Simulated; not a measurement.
# KPb2La, a composed functional: a self-consistent calculation at fixed positions

Program: an electronic-structure code (development build), plane waves with its own PAW datasets. The cell is a known structure type with other elements put in, at an estimated volume. It was generated, and needn't be a real material.

## Input

Lengths are in Å, energies in eV and positions fractional. Keys for the starting density, mixing and convergence are left out.

```yaml
crystal:
  lattice:
    - [2.335335, 4.044914, 0.0]
    - [-2.335335, 4.044914, 0.0]
    - [-2.335335, 1.348301, 8.14462]
  atoms:
    - { symbol: K, position: [0.5, 0.0, 0.5] }
    - { symbol: Pb, position: [0.26018, 0.47964, 0.78054] }
    - { symbol: Pb, position: [0.73982, 0.52036, 0.21946] }
    - { symbol: La, position: [0.0, 0.0, 0.0] }
kpoints:
  mp_grid: { grid: [5, 5, 3], shift: [0.0, 0.0, 0.5] }
magnetization:
  spin_polarized: false
scf:
  occupations: { method: cold, width: 0.1685 }
  lower_state_search: "off"
hamiltonian:
  pseudopotentials: { kind: paw }
  xc: { exchange: b88, correlation: lyp }
basis:
  ecutwfc: 420
```

## Result

- Free energy: -31682.0774 eV per cell, -7920.5193 eV per atom (its zero depends on the PAW datasets)
- Energy extrapolated to zero smearing: -31682.0751 eV per cell
- Valence electrons: 48
- k-points at the start of the run: 24
- Spin: not polarised

Electrons near each atom are the smooth valence density's integral over a sphere (radii in Å: K 1.40, Pb 1.40, La 1.40). The spheres may overlap, only waves up to 11 Å⁻¹ are summed, and the values aren't ionic charges.

| Atom | Electrons |
|---|---|
| K 1 | 7.86 |
| Pb 2 | 12.12 |
| Pb 3 | 12.12 |
| La 4 | 8.26 |

Long-wave Fourier components of the smooth valence density, as its integral over the cell times exp(-iG·r), in electrons:

| h k l | d, Å | Re | Im |
|---|---|---|---|
| 0 0 1 | 8.145 | 6.15 | 0.00 |
| 0 0 2 | 4.072 | -5.77 | 0.00 |
| 1 1 0 | 3.991 | -1.57 | 0.00 |
| 1 0 0 | 3.991 | -1.57 | 0.00 |
| 0 1 1 | 3.991 | -1.57 | 0.00 |
| 0 1 0 | 3.840 | -6.79 | 0.00 |
| 1 1 1 | 3.840 | -6.79 | 0.00 |
| 1 0 -1 | 3.840 | -6.79 | 0.00 |
| 1 1 -1 | 3.373 | 26.5 | 0.00 |
| 1 0 1 | 3.373 | 26.5 | 0.00 |
| 0 1 2 | 3.373 | 26.5 | 0.00 |
| 0 1 -1 | 3.116 | -5.87 | 0.00 |
| 1 0 -2 | 3.116 | -5.87 | 0.00 |
| 1 1 2 | 3.116 | -5.87 | 0.00 |

This state isn't known to be the ground state.
